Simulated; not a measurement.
# Ga10H10Ge10Ca10, r2SCAN: a self-consistent calculation at fixed positions

Program: an electronic-structure code (development build), plane waves with its own PAW datasets. The cell is a slab in vacuum. It was generated, and needn't be a real material.

## Input

Lengths are in Å, energies in eV and positions fractional. Keys for the starting density, mixing and convergence are left out.

```yaml
crystal:
  lattice:
    - [4.036091, 0.0, 0.0]
    - [2.137407, 3.506115, 0.0]
    - [0.0, 0.0, 58.787848]
  atoms:
    - { symbol: Ga, position: [0.677557, 0.679559, 0.00664] }
    - { symbol: Ga, position: [0.660317, 0.658644, 0.086129] }
    - { symbol: Ga, position: [0.721669, 0.626321, 0.165576] }
    - { symbol: Ga, position: [0.684294, 0.631321, 0.247626] }
    - { symbol: Ga, position: [0.705611, 0.58035, 0.325719] }
    - { symbol: Ga, position: [0.74851, 0.567555, 0.408054] }
    - { symbol: Ga, position: [0.755937, 0.545197, 0.490183] }
    - { symbol: Ga, position: [0.76416, 0.555323, 0.568918] }
    - { symbol: Ga, position: [0.792494, 0.532899, 0.649177] }
    - { symbol: Ga, position: [0.783135, 0.514753, 0.730999] }
    - { symbol: H, position: [0.657945, 0.674361, 0.034515] }
    - { symbol: H, position: [0.682621, 0.642801, 0.115013] }
    - { symbol: H, position: [0.694584, 0.636166, 0.196209] }
    - { symbol: H, position: [0.72979, 0.586823, 0.278568] }
    - { symbol: H, position: [0.73014, 0.590134, 0.357461] }
    - { symbol: H, position: [0.749651, 0.571857, 0.4381] }
    - { symbol: H, position: [0.787575, 0.525789, 0.519249] }
    - { symbol: H, position: [0.794214, 0.497368, 0.598274] }
    - { symbol: H, position: [0.781271, 0.519589, 0.677659] }
    - { symbol: H, position: [0.800134, 0.497023, 0.760062] }
    - { symbol: Ge, position: [0.344505, 0.300614, 0.075448] }
    - { symbol: Ge, position: [0.364554, 0.302529, 0.154069] }
    - { symbol: Ge, position: [0.350867, 0.27803, 0.234958] }
    - { symbol: Ge, position: [0.372678, 0.270805, 0.31726] }
    - { symbol: Ge, position: [0.385021, 0.257412, 0.397988] }
    - { symbol: Ge, position: [0.397534, 0.209209, 0.478886] }
    - { symbol: Ge, position: [0.420776, 0.210499, 0.558361] }
    - { symbol: Ge, position: [0.45367, 0.189826, 0.639139] }
    - { symbol: Ge, position: [0.440291, 0.18169, 0.720023] }
    - { symbol: Ge, position: [0.444536, 0.181406, 0.800088] }
    - { symbol: Ca, position: [0.035775, 0.966995, 0.042148] }
    - { symbol: Ca, position: [0.99975, 0.985226, 0.120716] }
    - { symbol: Ca, position: [0.028112, 0.957072, 0.202122] }
    - { symbol: Ca, position: [0.02851, 0.957006, 0.282971] }
    - { symbol: Ca, position: [0.067305, 0.937259, 0.363119] }
    - { symbol: Ca, position: [0.071458, 0.915684, 0.444598] }
    - { symbol: Ca, position: [0.086028, 0.902266, 0.524612] }
    - { symbol: Ca, position: [0.074992, 0.903903, 0.604535] }
    - { symbol: Ca, position: [0.116773, 0.854075, 0.684634] }
    - { symbol: Ca, position: [0.140076, 0.855358, 0.765009] }
kpoints:
  mp_grid: { grid: [5, 5, 1], shift: [0.5, 0.5, 0.0] }
magnetization:
  spin_polarized: false
scf:
  occupations: { method: fermi_dirac }
  lower_state_search: "off"
hamiltonian:
  pseudopotentials: { kind: paw }
  xc: r2scan
basis:
  ecutwfc: 500
```

## Result

- Free energy: -99323.2385 eV per cell, -2483.0810 eV per atom (its zero depends on the PAW datasets)
- Energy extrapolated to zero smearing: -99323.1534 eV per cell
- Valence electrons: 380
- k-points at the start of the run: 13
- Spin: not polarised

Electrons near each atom are the smooth valence density's integral over a sphere (radii in Å: Ga 1.40, H 0.66, Ge 1.40, Ca 1.40). The spheres may overlap, only waves up to 11 Å⁻¹ are summed, and the values aren't ionic charges.

| Atom | Electrons |
|---|---|
| Ga 1 | 11.81 |
| Ga 2 | 12.37 |
| Ga 3 | 12.30 |
| Ga 4 | 12.26 |
| Ga 5 | 12.32 |
| Ga 6 | 12.35 |
| Ga 7 | 12.38 |
| Ga 8 | 12.34 |
| Ga 9 | 12.40 |
| Ga 10 | 12.37 |
| H 11 | 0.73 |
| H 12 | 0.69 |
| H 13 | 0.68 |
| H 14 | 0.67 |
| H 15 | 0.67 |
| H 16 | 0.69 |
| H 17 | 0.70 |
| H 18 | 0.70 |
| H 19 | 0.70 |
| H 20 | 0.69 |
| Ge 21 | 13.21 |
| Ge 22 | 13.20 |
| Ge 23 | 13.16 |
| Ge 24 | 13.22 |
| Ge 25 | 13.22 |
| Ge 26 | 13.20 |
| Ge 27 | 13.20 |
| Ge 28 | 13.21 |
| Ge 29 | 13.17 |
| Ge 30 | 12.43 |
| Ca 31 | 8.46 |
| Ca 32 | 8.47 |
| Ca 33 | 8.48 |
| Ca 34 | 8.47 |
| Ca 35 | 8.44 |
| Ca 36 | 8.45 |
| Ca 37 | 8.47 |
| Ca 38 | 8.47 |
| Ca 39 | 8.47 |
| Ca 40 | 8.48 |

Long-wave Fourier components of the smooth valence density, as the integral over the cell of the density times exp(-iG·r), in electrons:

| h k l | d, Å | Re | Im |
|---|---|---|---|
| 0 0 1 | 58.788 | -70.1 | -48.5 |
| 0 0 2 | 29.394 | -23.5 | -65.1 |
| 0 0 3 | 19.596 | 9.90 | -43.7 |
| 0 0 4 | 14.697 | 15.4 | -16.2 |
| 0 0 5 | 11.758 | -0.33 | 0.50 |
| 0 0 6 | 9.798 | -8.26 | -3.01 |
| 0 0 7 | 8.398 | -5.46 | -8.45 |
| 0 0 8 | 7.348 | 1.37 | -7.35 |
| 0 0 9 | 6.532 | -0.75 | 2.70 |
| 0 0 10 | 5.879 | -1.19 | -3.85 |
| 0 0 11 | 5.344 | 5.67 | 1.64 |
| 0 0 12 | 4.899 | 44.6 | 88.6 |
| 0 0 13 | 4.522 | 10.0 | -86.9 |
| 0 0 14 | 4.199 | 19.7 | -23.1 |

This state isn't known to be the ground state.
